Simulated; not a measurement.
# Cu4O8Cr4, PBE +U: a self-consistent calculation at fixed positions

Program: an electronic-structure code (development build), plane waves with its own PAW datasets. The cell matches entry 8104065 of the Crystallography Open Database, at 1.042 times its volume per atom.

## Input

Lengths are in Å, energies in eV and positions fractional. Keys for the starting density, mixing and convergence are left out.

```yaml
crystal:
  lattice:
    - [3.01523768, 0.0, 11.55807313]
    - [-1.50761884, 2.61127288, 0.0]
    - [3.01523768, 0.0, -11.55807313]
  atoms:
    - { symbol: Cu, position: [0.29165, 0.6667, 0.04165], spin: 1.0 }
    - { symbol: Cu, position: [0.79165, 0.6667, 0.54165], spin: 1.0 }
    - { symbol: Cu, position: [0.2083, 0.3333, 0.4583], spin: 1.0 }
    - { symbol: Cu, position: [0.7083, 0.3333, 0.9583], spin: 1.0 }
    - { symbol: O, position: [0.2107, 0.6667, 0.1226], spin: 0.0 }
    - { symbol: O, position: [0.7107, 0.6667, 0.6226], spin: 0.0 }
    - { symbol: O, position: [0.12735, 0.3333, 0.53925], spin: 0.0 }
    - { symbol: O, position: [0.62735, 0.3333, 0.03925], spin: 0.0 }
    - { symbol: O, position: [0.3726, 0.6667, 0.9607], spin: 0.0 }
    - { symbol: O, position: [0.8726, 0.6667, 0.4607], spin: 0.0 }
    - { symbol: O, position: [0.2893, 0.3334, 0.3774], spin: 0.0 }
    - { symbol: O, position: [0.7893, 0.3334, 0.8774], spin: 0.0 }
    - { symbol: Cr, position: [0.0, 0.0, 0.0], spin: 3.0 }
    - { symbol: Cr, position: [0.5, 0.0, 0.5], spin: 3.0 }
    - { symbol: Cr, position: [0.25, 0.0, 0.75], spin: 3.0 }
    - { symbol: Cr, position: [0.75, 0.0, 0.25], spin: 3.0 }
kpoints:
  mp_grid: { grid: [4, 7, 4], shift: [0.0, 0.5, 0.0] }
magnetization:
  spin_polarized: true
scf:
  occupations: { method: fermi_dirac }
hamiltonian:
  pseudopotentials: { kind: paw }
  xc: pbe
  hubbard:
    projectors: all-electron-ortho-atomic
    sites:
      - { species: Cr, l: d, u_eff: 3.69 }
      - { species: Cu, l: d, u_eff: 4.86 }
basis:
  ecutwfc: 420
```

## Result

- Free energy: -44543.4396 eV per cell, -2783.9650 eV per atom (its zero depends on the PAW datasets)
- Energy extrapolated to zero smearing: -44543.4396 eV per cell
- Valence electrons: 180
- k-points at the start of the run: 58
- Spin: collinear
- Total spin moment of the cell: about 12.0 μB

Electrons near each atom are the smooth valence density's integral over a sphere (radii in Å: Cu 1.40, O 0.95, Cr 1.40). The spheres may overlap, only waves up to 11 Å⁻¹ are summed, and the values aren't ionic charges. The spin moments are the program's own, from other spheres that don't overlap.

| Atom | Electrons | Spin moment, μB |
|---|---|---|
| Cu 1 | 18.83 | 0.00 |
| Cu 2 | 18.83 | 0.00 |
| Cu 3 | 18.83 | 0.00 |
| Cu 4 | 18.83 | 0.00 |
| O 5 | 5.75 | -0.04 |
| O 6 | 5.75 | -0.04 |
| O 7 | 5.75 | -0.04 |
| O 8 | 5.75 | -0.04 |
| O 9 | 5.75 | -0.04 |
| O 10 | 5.75 | -0.04 |
| O 11 | 5.75 | -0.04 |
| O 12 | 5.75 | -0.04 |
| Cr 13 | 13.86 | 2.52 |
| Cr 14 | 13.86 | 2.52 |
| Cr 15 | 13.86 | 2.52 |
| Cr 16 | 13.86 | 2.52 |

Long-wave Fourier components of the smooth valence density, as its integral over the cell times exp(-iG·r), in electrons:

| h k l | d, Å | Re | Im |
|---|---|---|---|
| 2 0 -2 | 5.779 | -1.18 | 0.00 |
| 4 0 -4 | 2.889 | 72.6 | 0.00 |
| 0 1 0 | 2.611 | -9.69 | 0.00 |
| 1 0 1 | 2.611 | -9.70 | -0.01 |
| 1 -1 1 | 2.611 | -9.70 | -0.01 |
| 1 1 -1 | 2.547 | 60.8 | 0.00 |
| 1 -1 -1 | 2.547 | -60.9 | 0.00 |
| 0 0 2 | 2.547 | 60.8 | 0.02 |
| 0 1 -2 | 2.547 | -60.8 | 0.02 |
| 2 0 0 | 2.547 | -60.8 | -0.01 |
| 2 -1 0 | 2.547 | 60.8 | 0.02 |
| 2 1 -2 | 2.380 | 50.4 | 0.00 |
| 2 -1 -2 | 2.380 | 50.4 | 0.00 |
| 1 0 -3 | 2.380 | 50.4 | 0.00 |

This state isn't known to be the ground state.
